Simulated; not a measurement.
# Ba2MnO6, r2SCAN: a self-consistent calculation at fixed positions

Program: an electronic-structure code (development build), plane waves with its own PAW datasets. The cell is a crystal's, with a point defect. It was generated, and needn't be a real material.

## Input

Lengths are in Å, energies in eV and positions fractional. Keys for the starting density, mixing and convergence are left out.

```yaml
crystal:
  lattice:
    - [-0.004015, 4.124074, 4.139725]
    - [4.203305, -0.00807, 4.14378]
    - [4.152461, 4.077286, 0.042773]
  atoms:
    - { symbol: Ba, position: [0.315315, 0.23109, 0.230501] }
    - { symbol: Ba, position: [0.739163, 0.749374, 0.747385] }
    - { symbol: Mn, position: [0.99968, 0.000357, 0.985657] }
    - { symbol: O, position: [0.750718, 0.243854, 0.209636] }
    - { symbol: O, position: [0.303136, 0.722024, 0.277714] }
    - { symbol: O, position: [0.276296, 0.718239, 0.746479] }
    - { symbol: O, position: [0.73853, 0.254758, 0.738151] }
    - { symbol: O, position: [0.262689, 0.222543, 0.750056] }
    - { symbol: O, position: [0.749287, 0.682809, 0.282887] }
kpoints:
  mp_grid: { grid: [4, 4, 4], shift: [0.5, 0.5, 0.5] }
magnetization:
  spin_polarized: false
scf:
  occupations: { method: fermi_dirac, width: 0.109 }
  lower_state_search: "off"
hamiltonian:
  pseudopotentials: { kind: paw }
  xc: r2scan
basis:
  ecutwfc: 500
```

## Result

- Free energy: -19238.3367 eV per cell, -2137.5930 eV per atom (its zero depends on the PAW datasets)
- Energy extrapolated to zero smearing: -19238.1467 eV per cell
- Valence electrons: 71
- k-points at the start of the run: 32
- Spin: not polarised

Electrons near each atom are the smooth valence density's integral over a sphere (radii in Å: Ba 1.40, Mn 1.40, O 0.95). The spheres may overlap, only waves up to 11 Å⁻¹ are summed, and the values aren't ionic charges.

| Atom | Electrons |
|---|---|
| Ba 1 | 7.37 |
| Ba 2 | 7.33 |
| Mn 3 | 14.40 |
| O 4 | 5.49 |
| O 5 | 5.33 |
| O 6 | 5.39 |
| O 7 | 5.40 |
| O 8 | 5.43 |
| O 9 | 5.33 |

Long-wave Fourier components of the smooth valence density, as its integral over the cell times exp(-iG·r), in electrons:

| h k l | d, Å | Re | Im |
|---|---|---|---|
| 0 1 0 | 4.798 | 9.91 | -0.62 |
| 1 0 0 | 4.792 | 6.06 | 0.88 |
| 1 1 1 | 4.786 | 12.1 | 1.42 |
| 0 0 1 | 4.720 | 11.8 | 1.53 |
| 0 1 1 | 4.179 | 11.6 | -0.77 |
| 1 1 0 | 4.120 | 12.1 | -1.69 |
| 1 0 1 | 4.104 | 12.1 | 3.01 |
| 1 2 1 | 2.951 | 9.23 | -5.55 |
| 1 -1 0 | 2.948 | 7.81 | -0.83 |
| 2 1 1 | 2.922 | 8.13 | 1.26 |
| 1 0 -1 | 2.917 | 7.56 | -1.70 |
| 1 1 2 | 2.909 | 8.81 | 1.15 |
| 0 1 -1 | 2.894 | 8.72 | -5.45 |
| 0 2 1 | 2.528 | 7.00 | 0.07 |

This state isn't known to be the ground state.
